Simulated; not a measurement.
# In2Fe2, PBE: a self-consistent calculation at fixed positions

Program: an electronic-structure code (development build), plane waves with its own PAW datasets. The cell is a known structure type with other elements put in, at an estimated volume. It was generated, and needn't be a real material.

## Input

Lengths are in Å, energies in eV and positions fractional. Keys for the starting density, mixing and convergence are left out.

```yaml
crystal:
  lattice:
    - [3.65766836, 0.0, 0.0]
    - [-1.82883418, 3.1676361, 0.0]
    - [0.0, 0.0, 5.89388792]
  atoms:
    - { symbol: In, position: [0.33333, 0.66667, 0.0] }
    - { symbol: In, position: [0.66666, 0.33333, 0.5] }
    - { symbol: Fe, position: [0.33333, 0.66667, 0.385], spin: 4, spin_axis: [1.0, 0.0, 0.0] }
    - { symbol: Fe, position: [0.66666, 0.33333, 0.885], spin: 4, spin_axis: [1.0, 0.0, 0.0] }
kpoints:
  mp_grid: { grid: [6, 6, 3], shift: [0.0, 0.0, 0.0] }
magnetization:
  noncollinear: true
  spin_orbit: false
  spin_spiral: { q: [0.0, 0.0, 0.0] }
scf:
  occupations: { method: methfessel_paxton, width: 0.0148 }
hamiltonian:
  pseudopotentials: { kind: paw }
  xc: pbe
basis:
  ecutwfc: 420
```

## Result

- Free energy: -20147.2803 eV per cell, -5036.8201 eV per atom (its zero depends on the PAW datasets)
- Energy extrapolated to zero smearing: -20147.2803 eV per cell
- Valence electrons: 58
- k-points at the start of the run: 14
- Spin: spinor wavefunctions

Electrons near each atom are the smooth valence density's integral over a sphere (radii in Å: In 1.40, Fe 1.40). The spheres may overlap, only waves up to 11 Å⁻¹ are summed, and the values aren't ionic charges. The spin moments are the program's own, under a smooth weight round each atom that overlaps its neighbours', so an atom can show some of a neighbour's spin and they needn't add up to the total. Each is in the spiral's frame at its atom.

| Atom | Electrons | Spin moment (x, y, z), μB |
|---|---|---|
| In 1 | 12.28 | 0.07, 0.00, 0.00 |
| In 2 | 12.28 | 0.07, 0.00, 0.00 |
| Fe 3 | 16.35 | 1.78, 0.00, 0.00 |
| Fe 4 | 16.35 | 1.78, 0.00, 0.00 |

Long-wave Fourier components of the smooth valence density, as its integral over the cell times exp(-iG·r), in electrons:

| h k l | d, Å | Re | Im |
|---|---|---|---|
| 0 1 0 | 3.168 | -19.7 | 0.00 |
| 1 0 0 | 3.168 | -19.7 | 0.00 |
| 1 -1 0 | 3.168 | -19.7 | 0.00 |
| 0 0 2 | 2.947 | 17.7 | 22.5 |
| 0 1 1 | 2.790 | 12.6 | -2.08 |
| 0 1 -1 | 2.790 | -12.6 | -2.08 |
| 1 0 1 | 2.790 | -12.6 | 2.08 |
| 1 0 -1 | 2.790 | 12.6 | 2.08 |
| 1 -1 1 | 2.790 | 12.6 | -2.08 |
| 1 -1 -1 | 2.790 | -12.6 | -2.08 |
| 0 1 2 | 2.158 | -6.40 | -9.02 |
| 0 1 -2 | 2.158 | -6.40 | 9.02 |
| 1 0 2 | 2.158 | -6.40 | -9.02 |
| 1 0 -2 | 2.158 | -6.40 | 9.02 |

This state isn't known to be the ground state.
